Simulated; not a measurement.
# Ho2, r2SCAN: a self-consistent calculation at fixed positions

Program: an electronic-structure code (development build), plane waves with its own PAW datasets. The cell is a known structure type with other elements put in, then strained and with its atoms displaced. It was generated, and needn't be a real material.

## Input

Lengths are in Å, energies in eV and positions fractional. Keys for the starting density, mixing and convergence are left out.

```yaml
crystal:
  lattice:
    - [1.771656, 3.176959, -0.032944]
    - [-1.802841, 3.194964, -0.027535]
    - [-0.008492, -0.054821, 5.750518]
  atoms:
    - { symbol: Ho, position: [0.330759, 0.326744, 0.26322], spin: 4.0 }
    - { symbol: Ho, position: [0.678069, 0.653325, 0.742906], spin: 4.0 }
kpoints:
  mp_grid: { grid: [6, 6, 3], shift: [0.0, 0.0, 0.5] }
magnetization:
  spin_polarized: true
scf:
  occupations: { method: fermi_dirac }
hamiltonian:
  pseudopotentials: { kind: paw }
  xc: r2scan
basis:
  ecutwfc: 500
```

## Result

- Free energy: -22664.0291 eV per cell, -11332.0146 eV per atom (its zero depends on the PAW datasets)
- Energy extrapolated to zero smearing: -22663.9468 eV per cell
- Valence electrons: 42
- k-points at the start of the run: 56
- Spin: collinear
- Total spin moment of the cell: about 8.9 μB

Electrons near each atom are the smooth valence density's integral over a sphere (radii in Å: Ho 1.40). The spheres may overlap, only waves up to 11 Å⁻¹ are summed, and the values aren't ionic charges. The spin moments are the program's own, from other spheres that don't overlap.

| Atom | Electrons | Spin moment, μB |
|---|---|---|
| Ho 1 | 18.77 | 4.14 |
| Ho 2 | 18.77 | 4.14 |

Long-wave Fourier components of the smooth valence density, as its integral over the cell times exp(-iG·r), in electrons:

| h k l | d, Å | Re | Im |
|---|---|---|---|
| 0 0 1 | 5.750 | -2.33 | 0.04 |
| 1 1 0 | 3.185 | -14.4 | -0.50 |
| 0 1 0 | 3.131 | -14.2 | -0.89 |
| 1 0 0 | 3.104 | -12.6 | 0.35 |
| 0 0 2 | 2.875 | -25.7 | 0.99 |
| 1 1 -1 | 2.809 | -20.9 | -1.13 |
| 1 1 1 | 2.764 | 22.4 | 0.35 |
| 0 1 -1 | 2.757 | 22.3 | 1.83 |
| 1 0 -1 | 2.745 | 23.0 | -0.20 |
| 0 1 1 | 2.742 | -20.6 | -0.90 |
| 1 0 1 | 2.718 | -21.4 | 1.00 |
| 1 1 -2 | 2.155 | 12.8 | 0.94 |
| 0 1 -2 | 2.124 | 8.20 | 0.83 |
| 1 0 -2 | 2.122 | 7.01 | 0.08 |

This state isn't known to be the ground state. An open f shell has many self-consistent states, and a run often ends in a higher one.
